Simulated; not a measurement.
# Er2Ni2Si4, r2SCAN: a self-consistent calculation at fixed positions

Program: an electronic-structure code (development build), plane waves with its own PAW datasets. The cell is strained, with displaced atoms. It was generated, and needn't be a real material.

## Input

Lengths are in Å, energies in eV and positions fractional. Keys for the starting density, mixing and convergence are left out.

```yaml
crystal:
  lattice:
    - [4.025782, 0.061045, -0.00069]
    - [1.885126, -8.095905, 0.155753]
    - [0.000689, 0.074386, -3.931548]
  atoms:
    - { symbol: Er, position: [0.15814, 0.788854, 0.84085], spin: 3.0 }
    - { symbol: Er, position: [0.894564, 0.197466, 0.23973], spin: -3.0 }
    - { symbol: Ni, position: [0.371927, 0.332261, 0.675377], spin: 2.0 }
    - { symbol: Ni, position: [0.6524, 0.684867, 0.273794], spin: -2.0 }
    - { symbol: Si, position: [0.460899, 0.068854, 0.779821] }
    - { symbol: Si, position: [0.513566, 0.926514, 0.229691] }
    - { symbol: Si, position: [0.763683, 0.539185, 0.748987] }
    - { symbol: Si, position: [0.245097, 0.512791, 0.219206] }
kpoints:
  mp_grid: { grid: [5, 3, 5], shift: [0.0, 0.5, 0.5] }
magnetization:
  spin_polarized: true
scf:
  occupations: { method: methfessel_paxton, width: 0.0329 }
hamiltonian:
  pseudopotentials: { kind: paw }
  xc: r2scan
basis:
  ecutwfc: 500
```

## Result

- Free energy: -38450.0871 eV per cell, -4806.2609 eV per atom (its zero depends on the PAW datasets)
- Energy extrapolated to zero smearing: -38450.0871 eV per cell
- Valence electrons: 96
- k-points at the start of the run: 38
- Spin: collinear
- Total spin moment of the cell: about 0.0 μB

Electrons near each atom are the smooth valence density's integral over a sphere (radii in Å: Er 1.40, Ni 1.38, Si 1.40). The spheres may overlap, only waves up to 11 Å⁻¹ are summed, and the values aren't ionic charges. The spin moments are the program's own, from other spheres that don't overlap.

| Atom | Electrons | Spin moment, μB |
|---|---|---|
| Er 1 | 20.12 | 2.94 |
| Er 2 | 19.86 | -2.93 |
| Ni 3 | 17.96 | -0.01 |
| Ni 4 | 18.48 | 0.01 |
| Si 5 | 3.89 | 0.00 |
| Si 6 | 4.32 | 0.00 |
| Si 7 | 3.51 | 0.00 |
| Si 8 | 3.49 | 0.00 |

Long-wave Fourier components of the smooth valence density, as its integral over the cell times exp(-iG·r), in electrons:

| h k l | d, Å | Re | Im |
|---|---|---|---|
| 0 1 0 | 8.119 | -4.32 | 2.53 |
| 0 2 0 | 4.060 | -40.6 | -1.64 |
| 1 0 0 | 3.935 | -0.70 | -2.64 |
| 0 0 1 | 3.929 | 2.01 | -4.07 |
| 1 1 0 | 3.878 | 13.3 | -2.30 |
| 0 1 -1 | 3.591 | 8.94 | 13.9 |
| 0 1 1 | 3.485 | 4.77 | 8.51 |
| 1 -1 0 | 3.278 | 10.2 | 2.47 |
| 1 2 0 | 3.183 | 21.3 | -5.18 |
| 0 2 -1 | 2.879 | 29.6 | -4.37 |
| 1 0 1 | 2.792 | 45.3 | -8.21 |
| 1 1 -1 | 2.774 | 42.4 | -4.53 |
| 0 2 1 | 2.771 | -34.1 | 2.59 |
| 1 0 -1 | 2.768 | -25.9 | 1.77 |

This state isn't known to be the ground state. An open f shell has many self-consistent states, and a run often ends in a higher one.
